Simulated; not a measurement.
# F6NaMnCs2, PBE: a self-consistent calculation at fixed positions

Program: an electronic-structure code (development build), plane waves with its own PAW datasets. The cell is strained, with displaced atoms. It was generated, and needn't be a real material.

## Input

Lengths are in Å, energies in eV and positions fractional. Keys for the starting density, mixing and convergence are left out.

```yaml
crystal:
  lattice:
    - [-0.034332, 4.348912, 4.338946]
    - [4.391022, 0.02037, 4.284244]
    - [4.417656, 4.320845, -0.006264]
  atoms:
    - { symbol: F, position: [0.782767, 0.202736, 0.22816] }
    - { symbol: F, position: [0.220886, 0.779605, 0.210135] }
    - { symbol: F, position: [0.223956, 0.785331, 0.782532] }
    - { symbol: F, position: [0.794148, 0.211615, 0.77285] }
    - { symbol: F, position: [0.203881, 0.227377, 0.775887] }
    - { symbol: F, position: [0.769778, 0.802147, 0.222103] }
    - { symbol: Na, position: [0.494392, 0.505247, 0.505823] }
    - { symbol: Mn, position: [0.000676, 0.998765, 0.006844] }
    - { symbol: Cs, position: [0.243469, 0.248866, 0.247615] }
    - { symbol: Cs, position: [0.737867, 0.768089, 0.746337] }
kpoints:
  mp_grid: { grid: [4, 4, 4], shift: [0.0, 0.0, 0.5] }
magnetization:
  spin_polarized: false
scf:
  occupations: { method: fermi_dirac }
  lower_state_search: "off"
hamiltonian:
  pseudopotentials: { kind: paw }
  xc: pbe
basis:
  ecutwfc: 420
```

## Result

- Free energy: -21585.5117 eV per cell, -2158.5512 eV per atom (its zero depends on the PAW datasets)
- Energy extrapolated to zero smearing: -21585.3228 eV per cell
- Valence electrons: 84
- k-points at the start of the run: 32
- Spin: not polarised

Electrons near each atom are the smooth valence density's integral over a sphere (radii in Å: F 0.96, Na 1.40, Mn 1.40, Cs 1.40). The spheres may overlap, only waves up to 11 Å⁻¹ are summed, and the values aren't ionic charges.

| Atom | Electrons |
|---|---|
| F 1 | 6.72 |
| F 2 | 6.74 |
| F 3 | 6.71 |
| F 4 | 6.72 |
| F 5 | 6.72 |
| F 6 | 6.73 |
| Na 7 | 8.20 |
| Mn 8 | 15.87 |
| Cs 9 | 6.72 |
| Cs 10 | 6.72 |

Long-wave Fourier components of the smooth valence density, as its integral over the cell times exp(-iG·r), in electrons:

| h k l | d, Å | Re | Im |
|---|---|---|---|
| 1 0 0 | 5.071 | 12.8 | -0.30 |
| 0 0 1 | 5.027 | 11.9 | -0.15 |
| 1 1 1 | 5.019 | 13.9 | -0.19 |
| 0 1 0 | 4.987 | 14.8 | 0.23 |
| 0 1 1 | 4.421 | 22.9 | -0.71 |
| 1 0 1 | 4.324 | 23.0 | -1.01 |
| 1 1 0 | 4.314 | 23.1 | 0.08 |
| 1 0 -1 | 3.110 | 13.8 | -0.91 |
| 1 -1 0 | 3.094 | 14.2 | 4.35 |
| 1 1 2 | 3.089 | 14.1 | -1.41 |
| 2 1 1 | 3.071 | 14.5 | -1.00 |
| 1 2 1 | 3.066 | 14.9 | 0.47 |
| 0 1 -1 | 3.037 | 13.8 | 2.17 |
| 1 -1 -1 | 2.669 | 1.54 | -0.26 |

This state isn't known to be the ground state.
